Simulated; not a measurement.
# Ca2Cu6O8, PBE +U: a self-consistent calculation at fixed positions

Program: an electronic-structure code (development build), plane waves with its own PAW datasets. The cell is a known structure type with other elements put in, at an estimated volume. It was generated, and needn't be a real material.

## Input

Lengths are in Å, energies in eV and positions fractional. Keys for the starting density, mixing and convergence are left out.

```yaml
crystal:
  lattice:
    - [5.73284303, 0.0, 0.0]
    - [0.0, 5.73284303, 0.0]
    - [0.0, 0.0, 5.73284303]
  atoms:
    - { symbol: Ca, position: [0.0, 0.0, 0.0] }
    - { symbol: Ca, position: [0.5, 0.5, 0.5] }
    - { symbol: Cu, position: [0.25, 0.0, 0.5], spin: 1.0 }
    - { symbol: Cu, position: [0.5, 0.75, 0.0], spin: 1.0 }
    - { symbol: Cu, position: [0.75, 0.0, 0.5], spin: 1.0 }
    - { symbol: Cu, position: [0.5, 0.25, 0.0], spin: 1.0 }
    - { symbol: Cu, position: [0.0, 0.5, 0.75], spin: -1.0 }
    - { symbol: Cu, position: [0.0, 0.5, 0.25], spin: -1.0 }
    - { symbol: O, position: [0.25, 0.25, 0.25] }
    - { symbol: O, position: [0.25, 0.75, 0.75] }
    - { symbol: O, position: [0.75, 0.75, 0.25] }
    - { symbol: O, position: [0.75, 0.25, 0.75] }
    - { symbol: O, position: [0.75, 0.75, 0.75] }
    - { symbol: O, position: [0.75, 0.25, 0.25] }
    - { symbol: O, position: [0.25, 0.25, 0.75] }
    - { symbol: O, position: [0.25, 0.75, 0.25] }
kpoints:
  mp_grid: { grid: [3, 3, 3], shift: [0.0, 0.0, 0.0] }
magnetization:
  spin_polarized: true
scf:
  occupations: { method: fermi_dirac }
hamiltonian:
  pseudopotentials: { kind: paw }
  xc: pbe
  hubbard:
    projectors: all-electron-ortho-atomic
    sites: [{ species: Cu, l: d, u_eff: 2.76 }]
basis:
  ecutwfc: 420
```

## Result

- Free energy: -47919.7855 eV per cell, -2994.9866 eV per atom (its zero depends on the PAW datasets)
- Energy extrapolated to zero smearing: -47919.6981 eV per cell
- Valence electrons: 182
- k-points at the start of the run: 6
- Spin: collinear
- Total spin moment of the cell: about 1.0 μB

Electrons near each atom are the smooth valence density's integral over a sphere (radii in Å: Ca 1.40, Cu 1.40, O 0.95). The spheres may overlap, only waves up to 11 Å⁻¹ are summed, and the values aren't ionic charges. The spin moments are the program's own, from other spheres that don't overlap.

| Atom | Electrons | Spin moment, μB |
|---|---|---|
| Ca 1 | 8.61 | 0.00 |
| Ca 2 | 8.61 | 0.00 |
| Cu 3 | 18.61 | 0.32 |
| Cu 4 | 18.61 | 0.32 |
| Cu 5 | 18.61 | 0.32 |
| Cu 6 | 18.61 | 0.32 |
| Cu 7 | 18.61 | -0.35 |
| Cu 8 | 18.61 | -0.35 |
| O 9 | 5.60 | 0.04 |
| O 10 | 5.60 | 0.04 |
| O 11 | 5.60 | 0.04 |
| O 12 | 5.60 | 0.04 |
| O 13 | 5.60 | 0.04 |
| O 14 | 5.60 | 0.04 |
| O 15 | 5.60 | 0.04 |
| O 16 | 5.60 | 0.04 |

Long-wave Fourier components of the smooth valence density, as its integral over the cell times exp(-iG·r), in electrons:

| h k l | d, Å | Re | Im |
|---|---|---|---|
| 0 1 1 | 4.054 | -18.2 | 0.00 |
| 0 1 -1 | 4.054 | -18.2 | 0.00 |
| 1 0 1 | 4.054 | -18.2 | 0.00 |
| 1 0 -1 | 4.054 | -18.2 | 0.00 |
| 1 1 0 | 4.054 | -18.2 | 0.00 |
| 1 -1 0 | 4.054 | -18.2 | 0.00 |
| 0 0 2 | 2.866 | 4.61 | 0.00 |
| 0 2 0 | 2.866 | 4.58 | 0.00 |
| 2 0 0 | 2.866 | 4.58 | 0.00 |
| 0 1 2 | 2.564 | 53.6 | 0.00 |
| 0 1 -2 | 2.564 | 53.6 | 0.00 |
| 0 2 1 | 2.564 | -53.6 | 0.00 |
| 0 2 -1 | 2.564 | -53.6 | 0.00 |
| 1 0 2 | 2.564 | -53.6 | 0.00 |

This state isn't known to be the ground state.
